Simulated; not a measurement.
# O, PBE: a self-consistent calculation at fixed positions

Program: an electronic-structure code (development build), plane waves with its own PAW datasets. The system is an isolated atom, molecule or cluster in a periodic box.

## Input

Lengths are in Å, energies in eV and positions fractional. Keys for the starting density, mixing and convergence are left out.

```yaml
crystal:
  lattice:
    - [6.134972, 0.0, 0.0]
    - [0.0, 6.952589, 0.0]
    - [0.0, 0.0, 6.295199]
  atoms:
    - { symbol: O, position: [0.697047, 0.089891, 0.841881] }
kpoints:
  mp_grid: { grid: [1, 1, 1], shift: [0.0, 0.0, 0.0] }
magnetization:
  spin_polarized: false
scf:
  occupations: { method: fermi_dirac }
  lower_state_search: "off"
hamiltonian:
  pseudopotentials: { kind: paw }
  xc: pbe
basis:
  ecutwfc: 420
```

## Result

- Free energy: -560.3327 eV per cell, -560.3327 eV per atom (its zero depends on the PAW datasets)
- Energy extrapolated to zero smearing: -560.1418 eV per cell
- Valence electrons: 6
- k-points at the start of the run: 1
- Spin: not polarised

Electrons near each atom are the smooth valence density's integral over a sphere (radii in Å: O 0.95). The spheres may overlap, only waves up to 11 Å⁻¹ are summed, and the values aren't ionic charges.

| Atom | Electrons |
|---|---|
| O 1 | 5.00 |

Long-wave Fourier components of the smooth valence density, as its integral over the cell times exp(-iG·r), in electrons:

| h k l | d, Å | Re | Im |
|---|---|---|---|
| 0 1 0 | 6.953 | 4.71 | -2.99 |
| 0 0 1 | 6.295 | 3.00 | 4.60 |
| 1 0 0 | 6.135 | -1.79 | 5.17 |
| 0 1 1 | 4.667 | 4.66 | 2.13 |
| 0 1 -1 | 4.667 | 0.06 | -5.12 |
| 1 1 0 | 4.600 | 1.17 | 4.96 |
| 1 -1 0 | 4.600 | -3.99 | 3.18 |
| 1 0 1 | 4.394 | -4.87 | 1.22 |
| 1 0 -1 | 4.394 | 3.08 | 3.97 |
| 1 1 1 | 3.714 | -3.24 | 3.40 |
| 1 1 -1 | 3.714 | 4.42 | 1.59 |
| 1 -1 1 | 3.714 | -4.46 | -1.48 |
| 1 -1 -1 | 3.714 | 0.45 | 4.68 |
| 0 2 0 | 3.476 | 1.94 | -4.11 |

This state isn't known to be the ground state.
